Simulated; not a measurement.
# Zn2Hg2, a composed functional: a self-consistent calculation at fixed positions

Program: an electronic-structure code (development build), plane waves with its own PAW datasets. The cell is a known structure type with other elements put in, then strained and with its atoms displaced. It was generated, and needn't be a real material.

## Input

Lengths are in Å, energies in eV and positions fractional. Keys for the starting density, mixing and convergence are left out.

```yaml
crystal:
  lattice:
    - [2.003909, 3.451394, 0.050956]
    - [-2.085866, 3.498712, 0.037618]
    - [0.021366, 0.081921, 6.027255]
  atoms:
    - { symbol: Zn, position: [0.330683, 0.334998, 0.998463] }
    - { symbol: Zn, position: [0.660131, 0.670425, 0.503981] }
    - { symbol: Hg, position: [0.338152, 0.343689, 0.386441] }
    - { symbol: Hg, position: [0.667801, 0.665204, 0.88457] }
kpoints:
  mp_grid: { grid: [5, 5, 3], shift: [0.5, 0.0, 0.5] }
magnetization:
  spin_polarized: false
scf:
  occupations: { method: fermi_dirac }
  lower_state_search: "off"
hamiltonian:
  pseudopotentials: { kind: paw }
  xc: { exchange: rpbe, correlation: pbe }
basis:
  ecutwfc: 420
```

## Result

- Free energy: -34301.9328 eV per cell, -8575.4832 eV per atom (its zero depends on the PAW datasets)
- Energy extrapolated to zero smearing: -34301.9021 eV per cell
- Valence electrons: 64
- k-points at the start of the run: 38
- Spin: not polarised

Electrons near each atom are the smooth valence density's integral over a sphere (radii in Å: Zn 1.40, Hg 1.40). The spheres may overlap, only waves up to 11 Å⁻¹ are summed, and the values aren't ionic charges.

| Atom | Electrons |
|---|---|
| Zn 1 | 11.69 |
| Zn 2 | 11.72 |
| Hg 3 | 18.87 |
| Hg 4 | 18.89 |

Long-wave Fourier components of the smooth valence density, as its integral over the cell times exp(-iG·r), in electrons:

| h k l | d, Å | Re | Im |
|---|---|---|---|
| 0 0 1 | 6.026 | -0.14 | 0.53 |
| 0 1 0 | 3.561 | -24.1 | 0.57 |
| 1 0 0 | 3.488 | -23.4 | 0.00 |
| 1 1 0 | 3.473 | -21.6 | 0.49 |
| 0 1 1 | 3.075 | -14.1 | 1.57 |
| 0 1 -1 | 3.056 | 14.5 | 1.16 |
| 1 0 1 | 3.045 | -13.6 | 1.80 |
| 1 1 1 | 3.044 | 14.0 | -3.02 |
| 0 0 2 | 3.013 | 20.1 | 24.5 |
| 1 0 -1 | 2.994 | 15.0 | 1.60 |
| 1 1 -1 | 2.975 | -15.5 | -1.13 |
| 0 1 2 | 2.308 | -8.24 | -9.95 |
| 1 1 2 | 2.306 | -8.96 | -8.30 |
| 1 0 2 | 2.302 | -8.30 | -9.82 |

This state isn't known to be the ground state.
